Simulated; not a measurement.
# Li4Al4F8, r2SCAN: a self-consistent calculation at fixed positions

Program: an electronic-structure code (development build), plane waves with its own PAW datasets. The cell is a known structure type with other elements put in, at an estimated volume. It was generated, and needn't be a real material.

## Input

Lengths are in Å, energies in eV and positions fractional. Keys for the starting density, mixing and convergence are left out.

```yaml
crystal:
  lattice:
    - [5.496455, 0.0, 0.0]
    - [0.0, 5.496455, 0.0]
    - [0.0, 0.0, 6.736239]
  atoms:
    - { symbol: Li, position: [0.7959, 0.7959, 0.0] }
    - { symbol: Li, position: [0.7041, 0.2959, 0.25] }
    - { symbol: Li, position: [0.2041, 0.2041, 0.5] }
    - { symbol: Li, position: [0.2959, 0.7041, 0.75] }
    - { symbol: Al, position: [0.1839, 0.1839, 0.0] }
    - { symbol: Al, position: [0.3161, 0.6839, 0.25] }
    - { symbol: Al, position: [0.8161, 0.8161, 0.5] }
    - { symbol: Al, position: [0.6839, 0.3161, 0.75] }
    - { symbol: F, position: [0.3421, 0.2847, 0.7767] }
    - { symbol: F, position: [0.2153, 0.8421, 0.0267] }
    - { symbol: F, position: [0.6579, 0.7153, 0.2767] }
    - { symbol: F, position: [0.7847, 0.1579, 0.5267] }
    - { symbol: F, position: [0.8421, 0.2153, 0.9733] }
    - { symbol: F, position: [0.7153, 0.6579, 0.7233] }
    - { symbol: F, position: [0.1579, 0.7847, 0.4733] }
    - { symbol: F, position: [0.2847, 0.3421, 0.2233] }
kpoints:
  mp_grid: { grid: [4, 4, 3], shift: [0.5, 0.5, 0.0] }
magnetization:
  spin_polarized: false
scf:
  occupations: { method: fermi_dirac }
  lower_state_search: "off"
hamiltonian:
  pseudopotentials: { kind: paw }
  xc: r2scan
basis:
  ecutwfc: 500
```

## Result

- Free energy: -9463.4392 eV per cell, -591.4649 eV per atom (its zero depends on the PAW datasets)
- Energy extrapolated to zero smearing: -9463.3562 eV per cell
- Valence electrons: 80
- k-points at the start of the run: 6
- Spin: not polarised

Electrons near each atom are the smooth valence density's integral over a sphere (radii in Å: Li 1.40, Al 1.40, F 0.96). The spheres may overlap, only waves up to 11 Å⁻¹ are summed, and the values aren't ionic charges.

| Atom | Electrons |
|---|---|
| Li 1 | 2.78 |
| Li 2 | 2.78 |
| Li 3 | 2.78 |
| Li 4 | 2.78 |
| Al 5 | 3.16 |
| Al 6 | 3.16 |
| Al 7 | 3.16 |
| Al 8 | 3.16 |
| F 9 | 6.82 |
| F 10 | 6.82 |
| F 11 | 6.82 |
| F 12 | 6.82 |
| F 13 | 6.82 |
| F 14 | 6.82 |
| F 15 | 6.82 |
| F 16 | 6.82 |

Long-wave Fourier components of the smooth valence density, as its integral over the cell times exp(-iG·r), in electrons:

| h k l | d, Å | Re | Im |
|---|---|---|---|
| 0 1 1 | 4.259 | 3.37 | -3.37 |
| 0 1 -1 | 4.259 | -3.37 | -3.37 |
| 1 0 1 | 4.259 | -3.37 | -3.37 |
| 1 0 -1 | 4.259 | 3.37 | -3.37 |
| 1 1 0 | 3.887 | 6.86 | 0.00 |
| 1 -1 0 | 3.887 | 6.86 | 0.00 |
| 1 1 1 | 3.366 | 0.00 | -3.98 |
| 1 1 -1 | 3.366 | 0.00 | -3.98 |
| 1 -1 1 | 3.366 | 3.98 | 0.00 |
| 1 -1 -1 | 3.366 | -3.98 | 0.00 |
| 0 1 2 | 2.872 | 17.6 | 0.00 |
| 0 1 -2 | 2.872 | 17.6 | 0.00 |
| 1 0 2 | 2.872 | 17.6 | 0.00 |
| 1 0 -2 | 2.872 | 17.6 | 0.00 |

This state isn't known to be the ground state.
